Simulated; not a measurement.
# F4K2N2, r2SCAN: a self-consistent calculation at fixed positions

Program: an electronic-structure code (development build), plane waves with its own PAW datasets. The cell is disordered. It was generated, and needn't be a real material.

## Input

Lengths are in Å, energies in eV and positions fractional. Keys for the starting density, mixing and convergence are left out.

```yaml
crystal:
  lattice:
    - [5.916891, 0.520991, -0.066199]
    - [-0.24519, 4.670187, 0.687125]
    - [-0.219388, 0.492579, 5.270232]
  atoms:
    - { symbol: F, position: [0.249341, 0.875541, 0.713003] }
    - { symbol: F, position: [0.755494, 0.988621, 0.25015] }
    - { symbol: F, position: [0.226503, 0.272324, 0.656245] }
    - { symbol: F, position: [0.03189, 0.933402, 0.453757] }
    - { symbol: K, position: [0.018159, 0.536744, 0.136285] }
    - { symbol: K, position: [0.689323, 0.160498, 0.706958] }
    - { symbol: "N", position: [0.290058, 0.014518, 0.197471] }
    - { symbol: "N", position: [0.403778, 0.63075, 0.429867] }
kpoints:
  mp_grid: { grid: [3, 4, 4], shift: [0.0, 0.5, 0.0] }
magnetization:
  spin_polarized: false
scf:
  occupations: { method: fermi_dirac }
  lower_state_search: "off"
hamiltonian:
  pseudopotentials: { kind: paw }
  xc: r2scan
basis:
  ecutwfc: 500
```

## Result

- Free energy: -7079.9285 eV per cell, -884.9911 eV per atom (its zero depends on the PAW datasets)
- Energy extrapolated to zero smearing: -7079.8391 eV per cell
- Valence electrons: 56
- k-points at the start of the run: 24
- Spin: not polarised

Electrons near each atom are the smooth valence density's integral over a sphere (radii in Å: F 0.96, K 1.40, N 1.02). The spheres may overlap, only waves up to 11 Å⁻¹ are summed, and the values aren't ionic charges.

| Atom | Electrons |
|---|---|
| F 1 | 6.53 |
| F 2 | 6.59 |
| F 3 | 6.55 |
| F 4 | 6.52 |
| K 5 | 7.82 |
| K 6 | 7.80 |
| N 7 | 4.10 |
| N 8 | 4.11 |

Long-wave Fourier components of the smooth valence density, as its integral over the cell times exp(-iG·r), in electrons:

| h k l | d, Å | Re | Im |
|---|---|---|---|
| 1 0 0 | 5.928 | 7.47 | -8.75 |
| 0 0 1 | 5.137 | -11.1 | -1.20 |
| 0 1 0 | 4.586 | 14.1 | -0.34 |
| 1 0 -1 | 3.990 | -5.29 | 10.3 |
| 0 1 1 | 3.921 | 2.00 | 0.67 |
| 1 0 1 | 3.783 | 7.35 | -1.04 |
| 1 1 0 | 3.709 | 4.02 | 5.74 |
| 1 -1 0 | 3.550 | -4.58 | 0.56 |
| 1 -1 -1 | 3.274 | -13.4 | 0.38 |
| 1 1 1 | 3.267 | -6.66 | 3.85 |
| 0 1 -1 | 3.074 | -13.8 | -0.74 |
| 2 0 0 | 2.964 | -11.3 | -3.51 |
| 1 1 -1 | 2.801 | -13.0 | -4.29 |
| 1 -1 1 | 2.662 | -4.23 | -3.00 |

This state isn't known to be the ground state.
